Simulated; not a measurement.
# Sr2In4O8, r2SCAN: a self-consistent calculation at fixed positions

Program: an electronic-structure code (development build), plane waves with its own PAW datasets. The cell is a known structure type with other elements put in, at an estimated volume. It was generated, and needn't be a real material.

## Input

Lengths are in Å, energies in eV and positions fractional. Keys for the starting density, mixing and convergence are left out.

```yaml
crystal:
  lattice:
    - [2.752449, 4.767376, 0.0]
    - [-2.752449, 4.767376, 0.0]
    - [0.0, 0.0, 9.269964]
  atoms:
    - { symbol: Sr, position: [0.0, 0.0, 0.25] }
    - { symbol: Sr, position: [0.0, 0.0, 0.75] }
    - { symbol: In, position: [0.3333, 0.3334, 0.051] }
    - { symbol: In, position: [0.6666, 0.6667, 0.551] }
    - { symbol: In, position: [0.3333, 0.3334, 0.449] }
    - { symbol: In, position: [0.6667, 0.6667, 0.949] }
    - { symbol: O, position: [0.3333, 0.3334, 0.25] }
    - { symbol: O, position: [0.6666, 0.6667, 0.75] }
    - { symbol: O, position: [0.343, 0.657, 0.0] }
    - { symbol: O, position: [0.343, 0.0, 0.5] }
    - { symbol: O, position: [0.0, 0.343, 0.0] }
    - { symbol: O, position: [0.657, 0.343, 0.5] }
    - { symbol: O, position: [0.657, 0.0, 0.0] }
    - { symbol: O, position: [0.0, 0.657, 0.5] }
kpoints:
  mp_grid: { grid: [4, 4, 2], shift: [0.0, 0.0, 0.0] }
magnetization:
  spin_polarized: false
scf:
  occupations: { method: gaussian, width: 0.0153 }
  lower_state_search: "off"
hamiltonian:
  pseudopotentials: { kind: paw }
  xc: r2scan
basis:
  ecutwfc: 500
```

## Result

- Free energy: -34105.3101 eV per cell, -2436.0936 eV per atom (its zero depends on the PAW datasets)
- Energy extrapolated to zero smearing: -34105.3101 eV per cell
- Valence electrons: 120
- k-points at the start of the run: 20
- Spin: not polarised

Electrons near each atom are the smooth valence density's integral over a sphere (radii in Å: Sr 1.40, In 1.40, O 0.95). The spheres may overlap, only waves up to 11 Å⁻¹ are summed, and the values aren't ionic charges.

| Atom | Electrons |
|---|---|
| Sr 1 | 7.85 |
| Sr 2 | 7.85 |
| In 3 | 12.93 |
| In 4 | 12.93 |
| In 5 | 12.93 |
| In 6 | 12.93 |
| O 7 | 5.90 |
| O 8 | 5.90 |
| O 9 | 5.86 |
| O 10 | 5.86 |
| O 11 | 5.86 |
| O 12 | 5.86 |
| O 13 | 5.86 |
| O 14 | 5.86 |

Long-wave Fourier components of the smooth valence density, as its integral over the cell times exp(-iG·r), in electrons:

| h k l | d, Å | Re | Im |
|---|---|---|---|
| 0 1 0 | 4.767 | -13.0 | 0.01 |
| 1 0 0 | 4.767 | -13.0 | 0.00 |
| 1 1 0 | 4.767 | -13.0 | 0.00 |
| 0 0 2 | 4.635 | 40.7 | 0.00 |
| 0 1 1 | 4.240 | -19.8 | 0.01 |
| 0 1 -1 | 4.240 | 19.8 | -0.01 |
| 1 0 1 | 4.240 | -19.8 | 0.00 |
| 1 0 -1 | 4.240 | 19.8 | 0.01 |
| 1 1 1 | 4.240 | 19.8 | 0.00 |
| 1 1 -1 | 4.240 | -19.8 | 0.00 |
| 0 1 2 | 3.323 | -19.3 | 0.00 |
| 0 1 -2 | 3.323 | -19.3 | 0.00 |
| 1 0 2 | 3.323 | -19.3 | 0.00 |
| 1 0 -2 | 3.323 | -19.3 | 0.00 |

This state isn't known to be the ground state.
